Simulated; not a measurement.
# ReF6Rb2, a composed functional: a self-consistent calculation at fixed positions

Program: an electronic-structure code (development build), plane waves with its own PAW datasets. The cell is a slab in vacuum. It was generated, and needn't be a real material.

## Input

Lengths are in Å, energies in eV and positions fractional. Keys for the starting density, mixing and convergence are left out.

```yaml
crystal:
  lattice:
    - [4.766629, 0.0, 0.0]
    - [-0.088431, -6.065866, 0.0]
    - [0.0, 0.0, 21.27631904]
  atoms:
    - { symbol: Re, position: [0.008671, 0.880704, 0.43719113] }
    - { symbol: F, position: [0.258831, 0.628603, 0.47910042] }
    - { symbol: F, position: [0.250997, 0.106017, 0.47943619] }
    - { symbol: F, position: [0.269099, 0.342984, 0.6004948] }
    - { symbol: F, position: [0.812706, 0.853144, 0.51746058] }
    - { symbol: F, position: [0.78042, 0.635273, 0.3995052] }
    - { symbol: F, position: [0.77376, 0.122691, 0.40010355] }
    - { symbol: Rb, position: [0.33646, 0.847935, 0.5970323] }
    - { symbol: Rb, position: [0.720398, 0.362721, 0.52007425] }
kpoints:
  mp_grid: { grid: [4, 3, 1], shift: [0.5, 0.5, 0.0] }
magnetization:
  spin_polarized: false
scf:
  occupations: { method: fermi_dirac }
  lower_state_search: "off"
hamiltonian:
  pseudopotentials: { kind: paw }
  xc: { exchange: r2scan, correlation: pbesol }
efield:
  axis: 3
  dipole_correction: true
basis:
  ecutwfc: 500
```

## Result

- Free energy: -22332.4292 eV per cell, -2481.3810 eV per atom (its zero depends on the PAW datasets)
- Energy extrapolated to zero smearing: -22332.3205 eV per cell
- Valence electrons: 75
- k-points at the start of the run: 6
- Spin: not polarised

Electrons near each atom are the smooth valence density's integral over a sphere (radii in Å: Re 1.40, F 0.96, Rb 1.40). The spheres may overlap, only waves up to 11 Å⁻¹ are summed, and the values aren't ionic charges.

| Atom | Electrons |
|---|---|
| Re 1 | 13.48 |
| F 2 | 6.69 |
| F 3 | 6.72 |
| F 4 | 6.70 |
| F 5 | 6.75 |
| F 6 | 6.69 |
| F 7 | 6.69 |
| Rb 8 | 7.46 |
| Rb 9 | 7.47 |

Long-wave Fourier components of the smooth valence density, as its integral over the cell times exp(-iG·r), in electrons:

| h k l | d, Å | Re | Im |
|---|---|---|---|
| 0 0 1 | 21.276 | -67.3 | -4.69 |
| 0 0 2 | 10.638 | 47.2 | 8.64 |
| 0 0 3 | 7.092 | -22.6 | -11.1 |
| 0 1 0 | 6.066 | 9.44 | 9.17 |
| 0 1 1 | 5.833 | -4.88 | -12.3 |
| 0 1 -1 | 5.833 | -12.5 | -4.76 |
| 0 0 4 | 5.319 | 1.93 | 11.6 |
| 0 1 2 | 5.269 | -0.05 | 13.5 |
| 0 1 -2 | 5.269 | 13.3 | 0.08 |
| 1 0 0 | 4.766 | 10.1 | -0.71 |
| 1 0 1 | 4.651 | 1.73 | -6.73 |
| 1 0 -1 | 4.651 | -20.7 | 8.40 |
| 0 1 3 | 4.610 | 4.16 | -12.6 |
| 0 1 -3 | 4.610 | -11.8 | 3.79 |

This state isn't known to be the ground state.
